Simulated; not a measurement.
# Si7, a composed functional: a self-consistent calculation at fixed positions

Program: an electronic-structure code (development build), plane waves with its own PAW datasets. The cell is a crystal's, with a point defect. It was generated, and needn't be a real material.

## Input

Lengths are in Å, energies in eV and positions fractional. Keys for the starting density, mixing and convergence are left out.

```yaml
crystal:
  lattice:
    - [-3.307927, 3.277894, 3.409439]
    - [3.278642, -3.204287, 3.306546]
    - [3.405308, 3.301668, -3.335831]
  atoms:
    - { symbol: Si, position: [0.200134, 0.232005, 0.172598] }
    - { symbol: Si, position: [0.473183, 0.941368, 0.270316] }
    - { symbol: Si, position: [0.342978, 0.588199, 0.073062] }
    - { symbol: Si, position: [0.041438, 0.310141, 0.566851] }
    - { symbol: Si, position: [0.556326, 0.995209, 0.703942] }
    - { symbol: Si, position: [0.687344, 0.489181, 0.946996] }
    - { symbol: Si, position: [0.006196, 0.733121, 0.537133] }
kpoints:
  mp_grid: { grid: [2, 2, 2], shift: [0, 0, 0] }
magnetization:
  spin_polarized: false
scf:
  occupations: { method: gaussian, width: 0.0236 }
hamiltonian:
  pseudopotentials: { kind: paw }
  xc:
    exchange: hjs_pbesol
    correlation: pbesol
    exx: { coeff: 0.329, omega: 0.249 }
basis:
  ecutwfc: 420
```

## Result

The hybrid ran on the mesh above. Its free energy and density were then corrected to a 4×4×4 mesh, by adding the change that a PBEsol run showed between the two meshes.

- Free energy: -4383.0707 eV per cell, -626.1530 eV per atom (its zero depends on the PAW datasets)
- Valence electrons: 28
- k-points at the start of the run: 8
- Spin: not polarised

Electrons near each atom are the smooth valence density's integral over a sphere (radii in Å: Si 1.40). The spheres may overlap, only waves up to 11 Å⁻¹ are summed, and the values aren't ionic charges.

| Atom | Electrons |
|---|---|
| Si 1 | 3.01 |
| Si 2 | 3.99 |
| Si 3 | 4.21 |
| Si 4 | 3.07 |
| Si 5 | 3.17 |
| Si 6 | 2.98 |
| Si 7 | 2.87 |

Long-wave Fourier components of the smooth valence density, as its integral over the cell times exp(-iG·r), in electrons:

| h k l | d, Å | Re | Im |
|---|---|---|---|
| 1 0 -1 | 4.758 | -0.67 | -1.67 |
| 0 0 1 | 4.758 | 0.06 | -1.04 |
| 1 0 0 | 4.752 | -1.51 | -2.37 |
| 0 1 0 | 4.715 | -0.61 | -0.07 |
| 0 1 -1 | 4.647 | -3.55 | -0.01 |
| 1 -1 0 | 4.619 | -2.06 | 2.00 |
| 1 1 -1 | 3.357 | 3.48 | -1.43 |
| 1 -1 -1 | 3.341 | 1.07 | 1.10 |
| 1 -1 1 | 3.288 | 2.80 | -0.81 |
| 1 1 0 | 2.756 | -1.48 | -0.72 |
| 0 1 1 | 2.752 | -1.22 | -0.23 |
| 1 0 -2 | 2.748 | 3.41 | 0.93 |
| 2 0 -1 | 2.745 | -3.74 | -0.15 |
| 1 0 1 | 2.744 | -3.08 | 0.32 |

This state isn't known to be the ground state.
